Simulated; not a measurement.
# Se4Ge2Tl2, PBE: a self-consistent calculation at fixed positions

Program: an electronic-structure code (development build), plane waves with its own PAW datasets. The cell is a known structure type with other elements put in, then strained and with its atoms displaced. It was generated, and needn't be a real material.

## Input

Lengths are in Å, energies in eV and positions fractional. Keys for the starting density, mixing and convergence are left out.

```yaml
crystal:
  lattice:
    - [-3.825562, 3.910585, 3.593435]
    - [3.69547, -3.834053, 3.350667]
    - [4.034403, 4.042894, -3.503515]
  atoms:
    - { symbol: Se, position: [0.665696, 0.18664, 0.841198] }
    - { symbol: Se, position: [0.176192, 0.315809, 0.475803] }
    - { symbol: Se, position: [0.33142, 0.818554, 0.189795] }
    - { symbol: Se, position: [0.815329, 0.603317, 0.50568] }
    - { symbol: Ge, position: [0.238944, 0.235902, 0.983686] }
    - { symbol: Ge, position: [0.787129, 0.779735, 0.986112] }
    - { symbol: Tl, position: [0.722171, 0.248472, 0.477518] }
    - { symbol: Tl, position: [0.30781, 0.797085, 0.491514] }
kpoints:
  mp_grid: { grid: [4, 4, 3], shift: [0.5, 0.0, 0.5] }
magnetization:
  spin_polarized: false
scf:
  occupations: { method: fermi_dirac }
  lower_state_search: "off"
hamiltonian:
  pseudopotentials: { kind: paw }
  xc: pbe
basis:
  ecutwfc: 420
```

## Result

- Free energy: -53345.8687 eV per cell, -6668.2336 eV per atom (its zero depends on the PAW datasets)
- Energy extrapolated to zero smearing: -53345.7993 eV per cell
- Valence electrons: 118
- k-points at the start of the run: 24
- Spin: not polarised

Electrons near each atom are the smooth valence density's integral over a sphere (radii in Å: Se 1.40, Ge 1.40, Tl 1.40). The spheres may overlap, only waves up to 11 Å⁻¹ are summed, and the values aren't ionic charges.

| Atom | Electrons |
|---|---|
| Se 1 | 15.05 |
| Se 2 | 14.86 |
| Se 3 | 15.51 |
| Se 4 | 15.65 |
| Ge 5 | 12.27 |
| Ge 6 | 12.30 |
| Tl 7 | 12.00 |
| Tl 8 | 11.78 |

Long-wave Fourier components of the smooth valence density, as its integral over the cell times exp(-iG·r), in electrons:

| h k l | d, Å | Re | Im |
|---|---|---|---|
| 0 0 1 | 5.691 | -11.9 | -2.61 |
| 1 -1 0 | 5.392 | -11.8 | -5.31 |
| 1 0 0 | 5.289 | -3.85 | 0.39 |
| 1 0 -1 | 5.264 | 13.5 | 0.46 |
| 0 1 -1 | 5.165 | 2.38 | 2.39 |
| 0 1 0 | 5.062 | 0.81 | -5.10 |
| 1 -1 1 | 3.972 | 20.8 | 6.06 |
| 1 -1 -1 | 3.859 | 12.2 | -1.47 |
| 1 1 -1 | 3.469 | 12.6 | 16.3 |
| 1 0 1 | 3.208 | -26.4 | 1.08 |
| 0 1 -2 | 3.199 | -35.5 | -7.17 |
| 1 0 -2 | 3.191 | 27.7 | 4.12 |
| 2 -1 0 | 3.142 | 43.7 | -4.56 |
| 0 1 1 | 3.126 | 33.8 | 1.46 |

This state isn't known to be the ground state.
